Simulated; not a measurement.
# Cu2F2, PBE +U: a self-consistent calculation at fixed positions

Program: an electronic-structure code (development build), plane waves with its own PAW datasets. The cell matches entry 9008843 of the Crystallography Open Database, at 0.974 times its volume per atom.

## Input

Lengths are in Å, energies in eV and positions fractional. Keys for the starting density, mixing and convergence are left out.

```yaml
crystal:
  lattice:
    - [2.1085608, 2.1085608, 4.2171216]
    - [-2.1085608, 2.1085608, 0.0]
    - [2.1085608, 2.1085608, 0.0]
  atoms:
    - { symbol: Cu, position: [0.0, 0.0, 0.0], spin: 1.0 }
    - { symbol: Cu, position: [0.5, 0.5, 0.0], spin: 1.0 }
    - { symbol: F, position: [0.25, 0.0, 0.25] }
    - { symbol: F, position: [0.75, 0.5, 0.25] }
kpoints:
  mp_grid: { grid: [4, 6, 7], shift: [0.0, 0.5, 0.5] }
magnetization:
  spin_polarized: true
scf:
  occupations: { method: fermi_dirac, width: 0.0331 }
  lower_state_search: "off"
hamiltonian:
  pseudopotentials: { kind: paw }
  xc: pbe
  hubbard:
    projectors: all-electron-ortho-atomic
    sites: [{ species: Cu, l: d, u_eff: 1.38 }]
basis:
  ecutwfc: 420
```

## Result

- Free energy: -14861.1427 eV per cell, -3715.2857 eV per atom (its zero depends on the PAW datasets)
- Energy extrapolated to zero smearing: -14861.1397 eV per cell
- Valence electrons: 52
- k-points at the start of the run: 45
- Spin: collinear, with every site's spin moment under 0.01 μB

Electrons near each atom are the smooth valence density's integral over a sphere (radii in Å: Cu 1.40, F 0.96). The spheres may overlap, only waves up to 11 Å⁻¹ are summed, and the values aren't ionic charges.

| Atom | Electrons |
|---|---|
| Cu 1 | 19.97 |
| Cu 2 | 19.97 |
| F 3 | 6.89 |
| F 4 | 6.89 |

Long-wave Fourier components of the smooth valence density, as its integral over the cell times exp(-iG·r), in electrons:

| h k l | d, Å | Re | Im |
|---|---|---|---|
| 0 0 1 | 2.435 | 26.4 | -9.45 |
| 1 1 0 | 2.435 | 26.4 | -9.45 |
| 1 -1 0 | 2.435 | 26.4 | -9.45 |
| 2 0 1 | 2.435 | 26.4 | 9.45 |
| 1 1 1 | 2.109 | 15.5 | 0.00 |
| 1 -1 1 | 2.109 | 15.5 | 0.00 |
| 2 0 0 | 2.109 | 15.5 | 0.00 |
| 0 2 0 | 1.491 | 22.6 | 0.00 |
| 1 1 -1 | 1.491 | 22.6 | 0.00 |
| 1 -1 -1 | 1.491 | 22.6 | 0.00 |
| 2 0 2 | 1.491 | 22.6 | 0.00 |
| 3 1 1 | 1.491 | 22.6 | 0.00 |
| 3 -1 1 | 1.491 | 22.6 | 0.00 |
| 0 2 1 | 1.272 | 13.9 | -3.89 |

This state isn't known to be the ground state.
